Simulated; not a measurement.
# Ba2GaTeO6, r2SCAN: a self-consistent calculation at fixed positions

Program: an electronic-structure code (development build), plane waves with its own PAW datasets. The cell is a crystal's, with a point defect. It was generated, and needn't be a real material.

## Input

Lengths are in Å, energies in eV and positions fractional. Keys for the starting density, mixing and convergence are left out.

```yaml
crystal:
  lattice:
    - [-0.026036, 4.068756, 4.121996]
    - [4.055813, -0.025665, 4.121626]
    - [4.051782, 4.064354, -0.021634]
  atoms:
    - { symbol: Ba, position: [0.245669, 0.238043, 0.254421] }
    - { symbol: Ba, position: [0.751398, 0.74986, 0.761698] }
    - { symbol: Ga, position: [0.012333, 0.996603, 0.992097] }
    - { symbol: Te, position: [0.516275, 0.488238, 0.494643] }
    - { symbol: O, position: [0.730861, 0.266138, 0.267455] }
    - { symbol: O, position: [0.256134, 0.724671, 0.275859] }
    - { symbol: O, position: [0.26936, 0.723669, 0.726852] }
    - { symbol: O, position: [0.727111, 0.257414, 0.738851] }
    - { symbol: O, position: [0.276044, 0.266268, 0.733456] }
    - { symbol: O, position: [0.728256, 0.740112, 0.290817] }
kpoints:
  mp_grid: { grid: [4, 4, 4], shift: [0.0, 0.0, 0.5] }
magnetization:
  spin_polarized: false
scf:
  occupations: { method: fermi_dirac, width: 0.0143 }
  lower_state_search: "off"
hamiltonian:
  pseudopotentials: { kind: paw }
  xc: r2scan
total_charge: -1
basis:
  ecutwfc: 500
```

## Result

- Free energy: -26116.8707 eV per cell, -2611.6871 eV per atom (its zero depends on the PAW datasets)
- Energy extrapolated to zero smearing: -26116.8707 eV per cell
- Valence electrons: 86
- k-points at the start of the run: 32
- Spin: not polarised

Electrons near each atom are the smooth valence density's integral over a sphere (radii in Å: Ba 1.40, Ga 1.40, Te 1.40, O 0.95). The spheres may overlap, only waves up to 11 Å⁻¹ are summed, and the values aren't ionic charges.

| Atom | Electrons |
|---|---|
| Ba 1 | 7.43 |
| Ba 2 | 7.43 |
| Ga 3 | 12.21 |
| Te 4 | 15.86 |
| O 5 | 5.87 |
| O 6 | 5.80 |
| O 7 | 5.83 |
| O 8 | 5.86 |
| O 9 | 5.83 |
| O 10 | 5.80 |

Long-wave Fourier components of the smooth valence density, as its integral over the cell times exp(-iG·r), in electrons:

| h k l | d, Å | Re | Im |
|---|---|---|---|
| 1 0 0 | 4.738 | -4.96 | 0.31 |
| 0 1 0 | 4.737 | -4.25 | -0.71 |
| 0 0 1 | 4.731 | -5.60 | 0.34 |
| 1 1 1 | 4.697 | -5.42 | -0.21 |
| 1 1 0 | 4.133 | 21.9 | 0.40 |
| 1 0 1 | 4.079 | 21.8 | -1.44 |
| 0 1 1 | 4.067 | 21.8 | 0.67 |
| 0 1 -1 | 2.911 | 15.9 | -0.60 |
| 1 0 -1 | 2.906 | 15.9 | -1.45 |
| 2 1 1 | 2.896 | 15.6 | -1.07 |
| 1 2 1 | 2.891 | 15.6 | 2.56 |
| 1 -1 0 | 2.891 | 15.5 | -2.24 |
| 1 1 2 | 2.869 | 15.4 | -1.94 |
| 1 1 -1 | 2.491 | 1.81 | -0.38 |

This state isn't known to be the ground state.
